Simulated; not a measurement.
# Ir4Cu4Hg4I4, a composed functional: a self-consistent calculation at fixed positions

Program: an electronic-structure code (development build), plane waves with its own PAW datasets. The cell is a known structure type with other elements put in, at an estimated volume. It was generated, and needn't be a real material.

## Input

Lengths are in Å, energies in eV and positions fractional. Keys for the starting density, mixing and convergence are left out.

```yaml
crystal:
  lattice:
    - [7.009389, 0.0, 0.0]
    - [0.0, 8.143428, 0.0]
    - [0.0, 0.0, 6.824454]
  atoms:
    - { symbol: Ir, position: [0.1095, 0.1548, 0.3008], spin: -2.22 }
    - { symbol: Ir, position: [0.8905, 0.8452, 0.8008], spin: -2.22 }
    - { symbol: Ir, position: [0.3905, 0.6548, 0.8008], spin: -2.22 }
    - { symbol: Ir, position: [0.6095, 0.3452, 0.3008], spin: 2.22 }
    - { symbol: Cu, position: [0.4189, 0.1336, 0.3874], spin: 2.28 }
    - { symbol: Cu, position: [0.5811, 0.8664, 0.8874], spin: 2.28 }
    - { symbol: Cu, position: [0.0811, 0.6336, 0.8874], spin: 2.28 }
    - { symbol: Cu, position: [0.9189, 0.3664, 0.3874], spin: 2.28 }
    - { symbol: Hg, position: [0.0283, 0.0423, 0.0] }
    - { symbol: Hg, position: [0.9717, 0.9577, 0.5] }
    - { symbol: Hg, position: [0.4717, 0.5423, 0.5] }
    - { symbol: Hg, position: [0.5283, 0.4577, 0.0] }
    - { symbol: I, position: [0.4069, 0.1287, 0.7765] }
    - { symbol: I, position: [0.5931, 0.8713, 0.2765] }
    - { symbol: I, position: [0.0931, 0.6287, 0.2765] }
    - { symbol: I, position: [0.9069, 0.3713, 0.7765] }
kpoints:
  mp_grid: { grid: [3, 3, 3], shift: [0.0, 0.0, 0.5] }
magnetization:
  spin_polarized: true
scf:
  occupations: { method: fermi_dirac, width: 0.0397 }
  lower_state_search: "off"
hamiltonian:
  pseudopotentials: { kind: paw }
  xc: { exchange: { rpw86: 0.65, b88: 0.35 }, correlation: pbesol }
basis:
  ecutwfc: 420
```

## Result

- Free energy: -160495.8052 eV per cell, -10030.9878 eV per atom (its zero depends on the PAW datasets)
- Valence electrons: 292
- Spin: collinear

Electrons near each atom are the smooth valence density's integral over a sphere (radii in Å: Ir 1.40, Cu 1.40, Hg 1.40, I 1.40). The spheres may overlap, only waves up to 11 Å⁻¹ are summed, and the values aren't ionic charges. The spin moments are the program's own, from other spheres that don't overlap.

| Atom | Electrons | Spin moment, μB |
|---|---|---|
| Ir 1 | 16.40 | -0.47 |
| Ir 2 | 16.40 | -0.47 |
| Ir 3 | 16.40 | -0.47 |
| Ir 4 | 16.40 | -0.47 |
| Cu 5 | 19.00 | -0.22 |
| Cu 6 | 19.00 | -0.22 |
| Cu 7 | 19.00 | -0.22 |
| Cu 8 | 19.00 | -0.22 |
| Hg 9 | 19.04 | -0.04 |
| Hg 10 | 19.04 | -0.04 |
| Hg 11 | 19.04 | -0.04 |
| Hg 12 | 19.04 | -0.04 |
| I 13 | 15.11 | -0.04 |
| I 14 | 15.11 | -0.04 |
| I 15 | 15.11 | -0.04 |
| I 16 | 15.11 | -0.04 |

Long-wave Fourier components of the smooth valence density, as its integral over the cell times exp(-iG·r), in electrons:

| h k l | d, Å | Re | Im |
|---|---|---|---|
| 1 1 0 | 5.312 | 16.5 | 0.00 |
| 1 -1 0 | 5.312 | 16.5 | 0.00 |
| 0 1 1 | 5.231 | -37.6 | 29.1 |
| 0 1 -1 | 5.231 | 37.6 | 29.1 |
| 1 1 1 | 4.192 | -12.1 | 8.17 |
| 1 1 -1 | 4.192 | 12.1 | 8.17 |
| 1 -1 1 | 4.192 | -12.1 | 8.17 |
| 1 -1 -1 | 4.192 | 12.1 | 8.17 |
| 0 2 0 | 4.072 | 24.9 | 0.00 |
| 1 2 0 | 3.521 | -87.3 | 0.00 |
| 1 -2 0 | 3.521 | 87.3 | 0.00 |
| 2 0 0 | 3.505 | 112 | 0.00 |
| 0 0 2 | 3.412 | -13.8 | 102 |
| 2 1 0 | 3.219 | 27.4 | 0.00 |

This state isn't known to be the ground state.
